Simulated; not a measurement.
# Pd2Ge2La, r2SCAN: a self-consistent calculation at fixed positions

Program: an electronic-structure code (development build), plane waves with its own PAW datasets. The cell is a known structure type with other elements put in, at an estimated volume. It was generated, and needn't be a real material.

## Input

Lengths are in Å, energies in eV and positions fractional. Keys for the starting density, mixing and convergence are left out.

```yaml
crystal:
  lattice:
    - [0.0, 4.301037, 0.0]
    - [4.301037, 0.0, 0.0]
    - [2.150518, 2.150518, -5.180388]
  atoms:
    - { symbol: Pd, position: [0.75, 0.25, 0.5] }
    - { symbol: Pd, position: [0.25, 0.75, 0.5] }
    - { symbol: Ge, position: [0.375, 0.375, 0.25] }
    - { symbol: Ge, position: [0.625, 0.625, 0.75] }
    - { symbol: La, position: [0.0, 0.0, 0.0] }
kpoints:
  mp_grid: { grid: [5, 5, 4], shift: [0.5, 0.5, 0.5] }
magnetization:
  spin_polarized: false
scf:
  occupations: { method: fermi_dirac }
  lower_state_search: "off"
hamiltonian:
  pseudopotentials: { kind: paw }
  xc: r2scan
basis:
  ecutwfc: 500
```

## Result

- Free energy: -28846.4234 eV per cell, -5769.2847 eV per atom (its zero depends on the PAW datasets)
- Energy extrapolated to zero smearing: -28846.3717 eV per cell
- Valence electrons: 75
- k-points at the start of the run: 30
- Spin: not polarised

Electrons near each atom are the smooth valence density's integral over a sphere (radii in Å: Pd 1.40, Ge 1.40, La 1.40). The spheres may overlap, only waves up to 11 Å⁻¹ are summed, and the values aren't ionic charges.

| Atom | Electrons |
|---|---|
| Pd 1 | 17.51 |
| Pd 2 | 17.51 |
| Ge 3 | 13.22 |
| Ge 4 | 13.22 |
| La 5 | 8.14 |

Long-wave Fourier components of the smooth valence density, as its integral over the cell times exp(-iG·r), in electrons:

| h k l | d, Å | Re | Im |
|---|---|---|---|
| 0 0 1 | 5.180 | -23.4 | 0.00 |
| 0 1 0 | 3.972 | -9.85 | 0.00 |
| 1 0 0 | 3.972 | -9.85 | 0.00 |
| 1 0 1 | 3.972 | -9.85 | 0.00 |
| 0 1 1 | 3.972 | -9.85 | 0.00 |
| 1 -1 0 | 3.041 | -0.13 | 0.00 |
| 1 1 1 | 3.041 | -0.13 | 0.00 |
| 0 1 -1 | 2.693 | 16.0 | 0.00 |
| 1 0 2 | 2.693 | 16.0 | 0.00 |
| 1 0 -1 | 2.693 | 16.0 | 0.00 |
| 0 1 2 | 2.693 | 16.0 | 0.00 |
| 1 -1 1 | 2.623 | 23.7 | 0.00 |
| 1 -1 -1 | 2.623 | 23.7 | 0.00 |
| 1 1 0 | 2.623 | 23.7 | 0.00 |

This state isn't known to be the ground state.
